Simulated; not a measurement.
# Sn2S2Ni3, r2SCAN: a self-consistent calculation at fixed positions

Program: an electronic-structure code (development build), plane waves with its own PAW datasets. The cell is strained, with displaced atoms. It was generated, and needn't be a real material.

## Input

Lengths are in Å, energies in eV and positions fractional. Keys for the starting density, mixing and convergence are left out.

```yaml
crystal:
  lattice:
    - [2.732999, 1.532842, 4.282372]
    - [-2.735232, 1.528438, 4.285338]
    - [-0.00493, -3.197561, 4.332724]
  atoms:
    - { symbol: Sn, position: [0.49764, 0.489767, 0.515394] }
    - { symbol: S, position: [0.218653, 0.217455, 0.221361] }
    - { symbol: S, position: [0.780808, 0.795058, 0.766798] }
    - { symbol: Ni, position: [0.502552, 0.51569, 0.996106] }
    - { symbol: Ni, position: [0.023503, 0.505946, 0.495742] }
    - { symbol: Ni, position: [0.497961, 0.001013, 0.513629] }
    - { symbol: Sn, position: [0.009287, 0.991754, 0.004776] }
kpoints:
  mp_grid: { grid: [4, 4, 4], shift: [0.5, 0.0, 0.0] }
magnetization:
  spin_polarized: true
scf:
  occupations: { method: fermi_dirac }
hamiltonian:
  pseudopotentials: { kind: paw }
  xc: r2scan
basis:
  ecutwfc: 500
```

## Result

- Free energy: -31427.3628 eV per cell, -4489.6233 eV per atom (its zero depends on the PAW datasets)
- Energy extrapolated to zero smearing: -31427.3192 eV per cell
- Valence electrons: 94
- k-points at the start of the run: 32
- Spin: collinear, with every site's spin moment under 0.01 μB

Electrons near each atom are the smooth valence density's integral over a sphere (radii in Å: Sn 1.40, S 1.32, Ni 1.38). The spheres may overlap, only waves up to 11 Å⁻¹ are summed, and the values aren't ionic charges.

| Atom | Electrons |
|---|---|
| Sn 1 | 12.26 |
| S 2 | 5.56 |
| S 3 | 5.75 |
| Ni 4 | 18.12 |
| Ni 5 | 18.13 |
| Ni 6 | 18.21 |
| Sn 7 | 12.24 |

Long-wave Fourier components of the smooth valence density, as the integral over the cell of the density times exp(-iG·r), in electrons:

| h k l | d, Å | Re | Im |
|---|---|---|---|
| 0 0 1 | 4.469 | -14.4 | 2.05 |
| 1 0 0 | 4.430 | -14.3 | -3.04 |
| 0 1 0 | 4.427 | -13.6 | 1.83 |
| 1 1 1 | 4.299 | 42.0 | -5.30 |
| 0 1 1 | 3.839 | -2.19 | 2.25 |
| 1 0 1 | 3.832 | -2.40 | -1.31 |
| 1 1 0 | 3.775 | -1.99 | 1.88 |
| 1 -1 0 | 2.734 | 6.20 | 1.28 |
| 1 0 -1 | 2.732 | 6.31 | 4.57 |
| 0 1 -1 | 2.729 | 6.16 | 1.20 |
| 1 1 2 | 2.690 | 5.13 | 1.82 |
| 1 2 1 | 2.653 | 4.87 | 4.18 |
| 2 1 1 | 2.651 | 4.05 | -2.36 |
| 1 -1 -1 | 2.334 | 35.7 | -0.51 |

This state isn't known to be the ground state.
